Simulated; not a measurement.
# NH3, PBE: a self-consistent calculation at fixed positions

Program: an electronic-structure code (development build), plane waves with its own PAW datasets. The system is an isolated atom, molecule or cluster in a periodic box.

## Input

Lengths are in Å, energies in eV and positions fractional. Keys for the starting density, mixing and convergence are left out.

```yaml
crystal:
  lattice:
    - [9.692998, 0.0, 0.0]
    - [0.0, 10.416361, 0.0]
    - [0.0, 0.0, 10.452094]
  atoms:
    - { symbol: "N", position: [0.537313348, 0.475659391, 0.518826072] }
    - { symbol: H, position: [0.524262889, 0.435096189, 0.429083506] }
    - { symbol: H, position: [0.462686652, 0.430555468, 0.570916494] }
    - { symbol: H, position: [0.495962064, 0.569444532, 0.505571304] }
kpoints:
  mp_grid: { grid: [1, 1, 1], shift: [0.0, 0.0, 0.0] }
magnetization:
  spin_polarized: false
scf:
  occupations: { method: methfessel_paxton, width: 0.0137 }
  lower_state_search: "off"
hamiltonian:
  pseudopotentials: { kind: paw }
  xc: pbe
basis:
  ecutwfc: 420
```

## Result

- Free energy: -432.5909 eV per cell, -108.1477 eV per atom (its zero depends on the PAW datasets)
- Energy extrapolated to zero smearing: -432.5909 eV per cell
- Valence electrons: 8
- k-points at the start of the run: 1
- Spin: not polarised

Electrons near each atom are the smooth valence density's integral over a sphere (radii in Å: N 1.02, H 0.66). The spheres may overlap, only waves up to 11 Å⁻¹ are summed, and the values aren't ionic charges.

| Atom | Electrons |
|---|---|
| N 1 | 5.36 |
| H 2 | 0.93 |
| H 3 | 0.96 |
| H 4 | 0.88 |

Long-wave Fourier components of the smooth valence density, as its integral over the cell times exp(-iG·r), in electrons:

| h k l | d, Å | Re | Im |
|---|---|---|---|
| 0 0 1 | 10.452 | -7.51 | 0.67 |
| 0 1 0 | 10.416 | -7.44 | -1.12 |
| 1 0 0 | 9.693 | -7.43 | 1.19 |
| 0 1 1 | 7.378 | 7.09 | 0.39 |
| 0 1 -1 | 7.378 | 6.90 | 1.66 |
| 1 0 1 | 7.107 | 6.92 | -1.75 |
| 1 0 -1 | 7.107 | 7.04 | -0.52 |
| 1 1 0 | 7.096 | 7.08 | -0.10 |
| 1 -1 0 | 7.096 | 6.74 | -2.17 |
| 1 1 1 | 5.871 | -6.69 | 0.70 |
| 1 1 -1 | 5.871 | -6.65 | -0.42 |
| 1 -1 1 | 5.871 | -6.20 | 2.62 |
| 1 -1 -1 | 5.871 | -6.49 | 1.43 |
| 0 0 2 | 5.226 | 6.25 | -1.18 |

This state isn't known to be the ground state.
